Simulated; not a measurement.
# Mg2In2Ga4S6, r2SCAN: a self-consistent calculation at fixed positions

Program: an electronic-structure code (development build), plane waves with its own PAW datasets. The cell is a stack of two films. It was generated, and needn't be a real material.

## Input

Lengths are in Å, energies in eV and positions fractional. Keys for the starting density, mixing and convergence are left out.

```yaml
crystal:
  lattice:
    - [6.333614, 0.083175, 0.194174]
    - [3.021774, -5.489984, 0.181418]
    - [0.288194, -0.147445, 8.813843]
  atoms:
    - { symbol: Mg, position: [0.815011, 0.81504, 0.138725] }
    - { symbol: Mg, position: [0.322977, 0.310474, 0.135691] }
    - { symbol: In, position: [0.822469, 0.31504, 0.134881] }
    - { symbol: In, position: [0.321664, 0.813974, 0.140944] }
    - { symbol: Ga, position: [0.027104, 0.162206, 0.76537] }
    - { symbol: Ga, position: [0.694383, 0.521376, 0.442335] }
    - { symbol: Ga, position: [0.350946, 0.538492, 0.772714] }
    - { symbol: Ga, position: [0.00636, 0.846716, 0.453934] }
    - { symbol: S, position: [0.016381, 0.855716, 0.85661] }
    - { symbol: S, position: [0.686573, 0.84708, 0.538802] }
    - { symbol: S, position: [0.368274, 0.503141, 0.525886] }
    - { symbol: S, position: [0.694876, 0.520137, 0.842947] }
    - { symbol: S, position: [0.362257, 0.178549, 0.844532] }
    - { symbol: S, position: [0.034773, 0.180102, 0.522419] }
kpoints:
  mp_grid: { grid: [3, 3, 2], shift: [0.0, 0.5, 0.5] }
magnetization:
  spin_polarized: false
scf:
  occupations: { method: gaussian, width: 0.2587 }
  lower_state_search: "off"
hamiltonian:
  pseudopotentials: { kind: paw }
  xc: r2scan
basis:
  ecutwfc: 500
```

## Result

- Free energy: -35678.4608 eV per cell, -2548.4615 eV per atom (its zero depends on the PAW datasets)
- Energy extrapolated to zero smearing: -35678.4040 eV per cell
- Valence electrons: 134
- k-points at the start of the run: 9
- Spin: not polarised

Electrons near each atom are the smooth valence density's integral over a sphere (radii in Å: Mg 1.40, In 1.40, Ga 1.40, S 1.32). The spheres may overlap, only waves up to 11 Å⁻¹ are summed, and the values aren't ionic charges.

| Atom | Electrons |
|---|---|
| Mg 1 | 8.73 |
| Mg 2 | 8.76 |
| In 3 | 11.42 |
| In 4 | 11.39 |
| Ga 5 | 12.66 |
| Ga 6 | 12.30 |
| Ga 7 | 12.51 |
| Ga 8 | 12.28 |
| S 9 | 5.57 |
| S 10 | 5.44 |
| S 11 | 5.53 |
| S 12 | 5.38 |
| S 13 | 5.39 |
| S 14 | 5.54 |

Long-wave Fourier components of the smooth valence density, as its integral over the cell times exp(-iG·r), in electrons:

| h k l | d, Å | Re | Im |
|---|---|---|---|
| 0 0 1 | 8.797 | 0.83 | 0.24 |
| 1 0 0 | 5.585 | 11.1 | -0.35 |
| 0 1 0 | 5.527 | -9.33 | 3.52 |
| 1 1 0 | 5.392 | 23.6 | -8.91 |
| 1 0 1 | 4.803 | 7.09 | -7.81 |
| 0 1 1 | 4.752 | 13.3 | -13.2 |
| 1 1 1 | 4.750 | -5.84 | 7.24 |
| 1 0 -1 | 4.632 | -19.6 | -12.3 |
| 0 1 -1 | 4.611 | -6.28 | -7.60 |
| 1 1 -1 | 4.458 | -4.87 | -6.95 |
| 0 0 2 | 4.399 | -2.19 | -10.2 |
| 1 1 2 | 3.534 | -3.98 | 9.75 |
| 1 0 2 | 3.525 | -0.74 | 19.5 |
| 0 1 2 | 3.499 | -2.94 | 7.46 |

This state isn't known to be the ground state.
